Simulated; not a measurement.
# Ni2O4Ag4, r2SCAN: a self-consistent calculation at fixed positions

Program: an electronic-structure code (development build), plane waves with its own PAW datasets. The cell matches entry 1509682 of the Crystallography Open Database, at 1.015 times its volume per atom.

## Input

Lengths are in Å, energies in eV and positions fractional. Keys for the starting density, mixing and convergence are left out.

```yaml
crystal:
  lattice:
    - [4.22789543, 1.46457053, -8.06978414]
    - [2.53673324, -1.46457053, 0.0]
    - [0.84557105, 1.46457053, 8.06978414]
  atoms:
    - { symbol: Ni, position: [0.0, 0.0, 0.0], spin: 2.0 }
    - { symbol: Ni, position: [0.5, 0.0, 0.5], spin: -2.0 }
    - { symbol: O, position: [0.13135, 0.3894, 0.25805], spin: 0.0 }
    - { symbol: O, position: [0.63135, 0.3894, 0.75805], spin: 0.0 }
    - { symbol: O, position: [0.36865, 0.6106, 0.24195], spin: 0.0 }
    - { symbol: O, position: [0.86865, 0.6106, 0.74195], spin: 0.0 }
    - { symbol: Ag, position: [0.216115, 0.7911, 0.574985], spin: 0.0 }
    - { symbol: Ag, position: [0.716115, 0.7911, 0.074985], spin: 0.0 }
    - { symbol: Ag, position: [0.283885, 0.2089, 0.925015], spin: 0.0 }
    - { symbol: Ag, position: [0.783885, 0.2089, 0.425015], spin: 0.0 }
kpoints:
  mp_grid: { grid: [4, 7, 4], shift: [0.0, 0.0, 0.0] }
magnetization:
  spin_polarized: true
scf:
  occupations: { method: gaussian, width: 0.0217 }
hamiltonian:
  pseudopotentials: { kind: paw }
  xc: r2scan
basis:
  ecutwfc: 500
```

## Result

- Free energy: -44376.3138 eV per cell, -4437.6314 eV per atom (its zero depends on the PAW datasets)
- Energy extrapolated to zero smearing: -44376.3136 eV per cell
- Valence electrons: 136
- k-points at the start of the run: 58
- Spin: collinear
- Total spin moment of the cell: about 0.0 μB

Electrons near each atom are the smooth valence density's integral over a sphere (radii in Å: Ni 1.38, O 0.95, Ag 1.40). The spheres may overlap, only waves up to 11 Å⁻¹ are summed, and the values aren't ionic charges. The spin moments are the program's own, from other spheres that don't overlap.

| Atom | Electrons | Spin moment, μB |
|---|---|---|
| Ni 1 | 18.25 | 0.99 |
| Ni 2 | 18.25 | -0.99 |
| O 3 | 5.65 | 0.04 |
| O 4 | 5.65 | -0.04 |
| O 5 | 5.65 | -0.04 |
| O 6 | 5.65 | 0.04 |
| Ag 7 | 18.02 | -0.01 |
| Ag 8 | 18.02 | 0.01 |
| Ag 9 | 18.02 | 0.01 |
| Ag 10 | 18.02 | -0.01 |

Long-wave Fourier components of the smooth valence density, as the integral over the cell of the density times exp(-iG·r), in electrons:

| h k l | d, Å | Re | Im |
|---|---|---|---|
| 1 0 -1 | 8.070 | 5.37 | 0.00 |
| 2 0 -2 | 4.035 | 17.9 | 0.00 |
| 3 0 -3 | 2.690 | 54.3 | 0.00 |
| 2 1 0 | 2.523 | 22.9 | 0.00 |
| 0 1 0 | 2.523 | 23.8 | 0.00 |
| 1 0 1 | 2.523 | 23.8 | 0.00 |
| 1 1 1 | 2.483 | -10.4 | 0.00 |
| 2 0 0 | 2.483 | -16.2 | 0.00 |
| 1 1 -1 | 2.483 | -16.2 | 0.00 |
| 3 1 -1 | 2.340 | 35.8 | 0.00 |
| 1 -1 -1 | 2.340 | 32.8 | 0.00 |
| 0 0 2 | 2.340 | 32.8 | 0.00 |
| 0 1 2 | 2.247 | 70.6 | 0.00 |
| 2 1 -2 | 2.247 | 66.9 | 0.00 |

This state isn't known to be the ground state.
